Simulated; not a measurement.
# Mo4Cl2, PBE: a self-consistent calculation at fixed positions

Program: an electronic-structure code (development build), plane waves with its own PAW datasets. The cell is a known structure type with other elements put in, then strained and with its atoms displaced. It was generated, and needn't be a real material.

## Input

Lengths are in Å, energies in eV and positions fractional. Keys for the starting density, mixing and convergence are left out.

```yaml
crystal:
  lattice:
    - [-2.179335, 3.417357, 3.950679]
    - [4.465695, 0.008201, 0.054082]
    - [2.191693, 3.424676, -3.949919]
  atoms:
    - { symbol: Mo, position: [0.196673, 0.127126, 0.902678] }
    - { symbol: Mo, position: [0.592694, 0.204501, 0.203527] }
    - { symbol: Mo, position: [0.837638, 0.818453, 0.122911] }
    - { symbol: Mo, position: [0.351987, 0.856566, 0.695882] }
    - { symbol: Cl, position: [0.803769, 0.592523, 0.692158] }
    - { symbol: Cl, position: [0.203511, 0.474961, 0.337379] }
kpoints:
  mp_grid: { grid: [4, 5, 4], shift: [0.0, 0.5, 0.5] }
magnetization:
  spin_polarized: false
scf:
  occupations: { method: fermi_dirac }
  lower_state_search: "off"
hamiltonian:
  pseudopotentials: { kind: paw }
  xc: pbe
basis:
  ecutwfc: 420
```

## Result

- Free energy: -21976.1781 eV per cell, -3662.6964 eV per atom (its zero depends on the PAW datasets)
- Energy extrapolated to zero smearing: -21976.0757 eV per cell
- Valence electrons: 70
- k-points at the start of the run: 40
- Spin: not polarised

Electrons near each atom are the smooth valence density's integral over a sphere (radii in Å: Mo 1.40, Cl 1.28). The spheres may overlap, only waves up to 11 Å⁻¹ are summed, and the values aren't ionic charges.

| Atom | Electrons |
|---|---|
| Mo 1 | 13.00 |
| Mo 2 | 12.67 |
| Mo 3 | 12.76 |
| Mo 4 | 12.44 |
| Cl 5 | 6.11 |
| Cl 6 | 6.15 |

Long-wave Fourier components of the smooth valence density, as its integral over the cell times exp(-iG·r), in electrons:

| h k l | d, Å | Re | Im |
|---|---|---|---|
| 1 0 0 | 5.187 | -3.23 | -3.97 |
| 0 0 1 | 5.186 | 12.1 | -1.12 |
| 1 0 -1 | 3.977 | -11.1 | 2.37 |
| 0 1 0 | 3.934 | 11.1 | 1.90 |
| 1 -1 -1 | 3.854 | 11.1 | -4.53 |
| 0 1 1 | 3.745 | 2.07 | -0.63 |
| 1 -1 0 | 3.733 | 1.81 | -11.4 |
| 1 0 1 | 3.421 | 18.3 | 3.68 |
| 1 1 0 | 2.754 | -6.96 | 0.26 |
| 0 1 -1 | 2.749 | 14.1 | -6.86 |
| 1 -1 -2 | 2.699 | 16.9 | -1.61 |
| 2 -1 -1 | 2.695 | -3.86 | 1.85 |
| 2 0 0 | 2.594 | -11.9 | 2.35 |
| 0 0 2 | 2.593 | -11.2 | -7.59 |

This state isn't known to be the ground state.
